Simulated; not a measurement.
# NdRbO2, PBE: a self-consistent calculation at fixed positions

Program: an electronic-structure code (development build), plane waves with its own PAW datasets. The cell is disordered. It was generated, and needn't be a real material.

## Input

Lengths are in Å, energies in eV and positions fractional. Keys for the starting density, mixing and convergence are left out.

```yaml
crystal:
  lattice:
    - [3.775204, -0.468631, -0.747862]
    - [-0.112839, 4.679766, 0.382106]
    - [0.385204, 0.043962, 4.253632]
  atoms:
    - { symbol: Nd, position: [0.955696, 0.924641, 0.099202] }
    - { symbol: Rb, position: [0.651246, 0.43075, 0.621436] }
    - { symbol: O, position: [0.091281, 0.104456, 0.593634] }
    - { symbol: O, position: [0.015906, 0.426573, 0.169513] }
kpoints:
  mp_grid: { grid: [5, 4, 4], shift: [0.0, 0.5, 0.5] }
magnetization:
  spin_polarized: false
scf:
  occupations: { method: fermi_dirac }
  lower_state_search: "off"
hamiltonian:
  pseudopotentials: { kind: paw }
  xc: pbe
basis:
  ecutwfc: 420
```

## Result

- Free energy: -11733.0828 eV per cell, -2933.2707 eV per atom (its zero depends on the PAW datasets)
- Energy extrapolated to zero smearing: -11732.7847 eV per cell
- Valence electrons: 35
- k-points at the start of the run: 40
- Spin: not polarised

Electrons near each atom are the smooth valence density's integral over a sphere (radii in Å: Nd 1.40, Rb 1.40, O 0.95). The spheres may overlap, only waves up to 11 Å⁻¹ are summed, and the values aren't ionic charges.

| Atom | Electrons |
|---|---|
| Nd 1 | 11.62 |
| Rb 2 | 7.65 |
| O 3 | 5.61 |
| O 4 | 5.58 |

Long-wave Fourier components of the smooth valence density, as its integral over the cell times exp(-iG·r), in electrons:

| h k l | d, Å | Re | Im |
|---|---|---|---|
| 0 1 0 | 4.624 | 2.30 | -4.02 |
| 0 0 1 | 4.236 | 1.29 | -2.93 |
| 1 0 0 | 3.811 | 14.5 | 3.38 |
| 0 1 1 | 3.245 | 5.96 | 4.69 |
| 1 -1 0 | 3.187 | 8.52 | -2.96 |
| 0 1 -1 | 3.015 | -0.28 | 5.48 |
| 1 0 -1 | 2.974 | 6.18 | 7.98 |
| 1 1 0 | 2.744 | 4.97 | -3.27 |
| 1 -1 -1 | 2.720 | -4.74 | -0.17 |
| 1 0 1 | 2.711 | 4.99 | -5.50 |
| 1 -1 1 | 2.403 | 1.72 | 4.61 |
| 1 1 -1 | 2.328 | -5.30 | 2.29 |
| 0 2 0 | 2.312 | 7.56 | 5.04 |
| 1 1 1 | 2.279 | 1.70 | 8.79 |

This state isn't known to be the ground state.
